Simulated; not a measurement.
# B8Tm4, PBE: a self-consistent calculation at fixed positions

Program: an electronic-structure code (development build), plane waves with its own PAW datasets. The cell is disordered. It was generated, and needn't be a real material.

## Input

Lengths are in Å, energies in eV and positions fractional. Keys for the starting density, mixing and convergence are left out.

```yaml
crystal:
  lattice:
    - [6.002413, 0.378294, -1.09506]
    - [0.743112, 4.604787, -0.15171]
    - [-0.776961, -0.436988, 5.386674]
  atoms:
    - { symbol: B, position: [0.699154, 0.787519, 0.491458] }
    - { symbol: B, position: [0.37862, 0.994572, 0.531385] }
    - { symbol: B, position: [0.599435, 0.993931, 0.838253] }
    - { symbol: B, position: [0.486953, 0.142957, 0.096785] }
    - { symbol: B, position: [0.831056, 0.359047, 0.379689] }
    - { symbol: B, position: [0.303049, 0.284043, 0.801067] }
    - { symbol: B, position: [0.986743, 0.476197, 0.699743] }
    - { symbol: B, position: [0.852867, 0.173728, 0.977122] }
    - { symbol: Tm, position: [0.053483, 0.947569, 0.660222] }
    - { symbol: Tm, position: [0.564894, 0.419769, 0.625098] }
    - { symbol: Tm, position: [0.4245, 0.663178, 0.105977] }
    - { symbol: Tm, position: [0.937595, 0.675483, 0.118775] }
kpoints:
  mp_grid: { grid: [3, 4, 4], shift: [0.0, 0.5, 0.0] }
magnetization:
  spin_polarized: false
scf:
  occupations: { method: fermi_dirac }
  lower_state_search: "off"
hamiltonian:
  pseudopotentials: { kind: paw }
  xc: pbe
basis:
  ecutwfc: 420
```

## Result

- Free energy: -52885.4556 eV per cell, -4407.1213 eV per atom (its zero depends on the PAW datasets)
- Energy extrapolated to zero smearing: -52884.9384 eV per cell
- Valence electrons: 116
- k-points at the start of the run: 24
- Spin: not polarised

Electrons near each atom are the smooth valence density's integral over a sphere (radii in Å: B 1.15, Tm 1.40). The spheres may overlap, only waves up to 11 Å⁻¹ are summed, and the values aren't ionic charges.

| Atom | Electrons |
|---|---|
| B 1 | 2.89 |
| B 2 | 2.91 |
| B 3 | 3.26 |
| B 4 | 2.91 |
| B 5 | 2.83 |
| B 6 | 3.21 |
| B 7 | 3.03 |
| B 8 | 2.81 |
| Tm 9 | 21.50 |
| Tm 10 | 21.52 |
| Tm 11 | 21.44 |
| Tm 12 | 21.24 |

Long-wave Fourier components of the smooth valence density, as its integral over the cell times exp(-iG·r), in electrons:

| h k l | d, Å | Re | Im |
|---|---|---|---|
| 1 0 0 | 5.681 | -1.40 | 3.71 |
| 0 0 1 | 5.159 | 4.66 | 9.26 |
| 1 0 -1 | 4.566 | -0.04 | -5.62 |
| 0 1 0 | 4.539 | -13.9 | 24.7 |
| 1 1 0 | 3.934 | 30.7 | 3.13 |
| 1 1 -1 | 3.630 | -16.5 | -18.4 |
| 0 1 -1 | 3.527 | -30.2 | 8.08 |
| 1 0 1 | 3.349 | 2.59 | -1.77 |
| 0 1 1 | 3.300 | 11.5 | 34.7 |
| 1 -1 0 | 3.254 | 19.0 | -22.8 |
| 1 -1 -1 | 2.922 | -27.7 | -1.54 |
| 2 0 -1 | 2.883 | -28.6 | 25.6 |
| 2 0 0 | 2.841 | 42.1 | 5.48 |
| 1 1 1 | 2.789 | -15.7 | 23.6 |

This state isn't known to be the ground state.
